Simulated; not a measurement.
# Na2MgC2O6, r2SCAN: a self-consistent calculation at fixed positions

Program: an electronic-structure code (development build), plane waves with its own PAW datasets. The cell matches entry 9000298 of the Crystallography Open Database, at 0.998 times its volume per atom.

## Input

Lengths are in Å, energies in eV and positions fractional. Keys for the starting density, mixing and convergence are left out.

```yaml
crystal:
  lattice:
    - [2.46970188, 1.42588053, 5.46579708]
    - [-2.46970188, 1.42588053, 5.46579708]
    - [0.0, -2.85177106, 5.46579708]
  atoms:
    - { symbol: Na, position: [0.196, 0.196, 0.196] }
    - { symbol: Na, position: [0.804, 0.804, 0.804] }
    - { symbol: Mg, position: [0.0, 0.0, 0.0] }
    - { symbol: C, position: [0.41, 0.41, 0.41] }
    - { symbol: C, position: [0.59, 0.59, 0.59] }
    - { symbol: O, position: [0.703, 0.209, 0.318] }
    - { symbol: O, position: [0.318, 0.703, 0.209] }
    - { symbol: O, position: [0.209, 0.318, 0.703] }
    - { symbol: O, position: [0.297, 0.791, 0.682] }
    - { symbol: O, position: [0.682, 0.297, 0.791] }
    - { symbol: O, position: [0.791, 0.682, 0.297] }
kpoints:
  mp_grid: { grid: [4, 4, 4], shift: [0.5, 0.5, 0.5] }
magnetization:
  spin_polarized: false
scf:
  occupations: { method: fermi_dirac }
  lower_state_search: "off"
hamiltonian:
  pseudopotentials: { kind: paw }
  xc: r2scan
basis:
  ecutwfc: 500
```

## Result

- Free energy: -8825.1978 eV per cell, -802.2907 eV per atom (its zero depends on the PAW datasets)
- Energy extrapolated to zero smearing: -8825.1978 eV per cell
- Valence electrons: 72
- k-points at the start of the run: 12
- Spin: not polarised

Electrons near each atom are the smooth valence density's integral over a sphere (radii in Å: Na 1.40, Mg 1.40, C 1.06, O 0.95). The spheres may overlap, only waves up to 11 Å⁻¹ are summed, and the values aren't ionic charges.

| Atom | Electrons |
|---|---|
| Na 1 | 8.32 |
| Na 2 | 8.32 |
| Mg 3 | 9.66 |
| C 4 | 6.00 |
| C 5 | 6.00 |
| O 6 | 6.03 |
| O 7 | 6.03 |
| O 8 | 6.03 |
| O 9 | 6.03 |
| O 10 | 6.03 |
| O 11 | 6.03 |

Long-wave Fourier components of the smooth valence density, as its integral over the cell times exp(-iG·r), in electrons:

| h k l | d, Å | Re | Im |
|---|---|---|---|
| 1 1 1 | 5.466 | 0.12 | 0.00 |
| 0 0 1 | 4.139 | 3.81 | 0.00 |
| 0 1 0 | 4.139 | 3.81 | 0.00 |
| 1 0 0 | 4.139 | 3.81 | 0.00 |
| 0 1 1 | 3.792 | 7.25 | 0.00 |
| 1 1 0 | 3.792 | 7.25 | 0.00 |
| 1 0 1 | 3.792 | 7.25 | 0.00 |
| 1 2 1 | 2.960 | -1.27 | 0.00 |
| 1 1 2 | 2.960 | -1.27 | 0.00 |
| 2 1 1 | 2.960 | -1.27 | 0.00 |
| 2 2 2 | 2.733 | -15.7 | 0.00 |
| 1 2 2 | 2.603 | 27.6 | 0.00 |
| 2 2 1 | 2.603 | 27.6 | 0.00 |
| 2 1 2 | 2.603 | 27.6 | 0.00 |

This state isn't known to be the ground state.
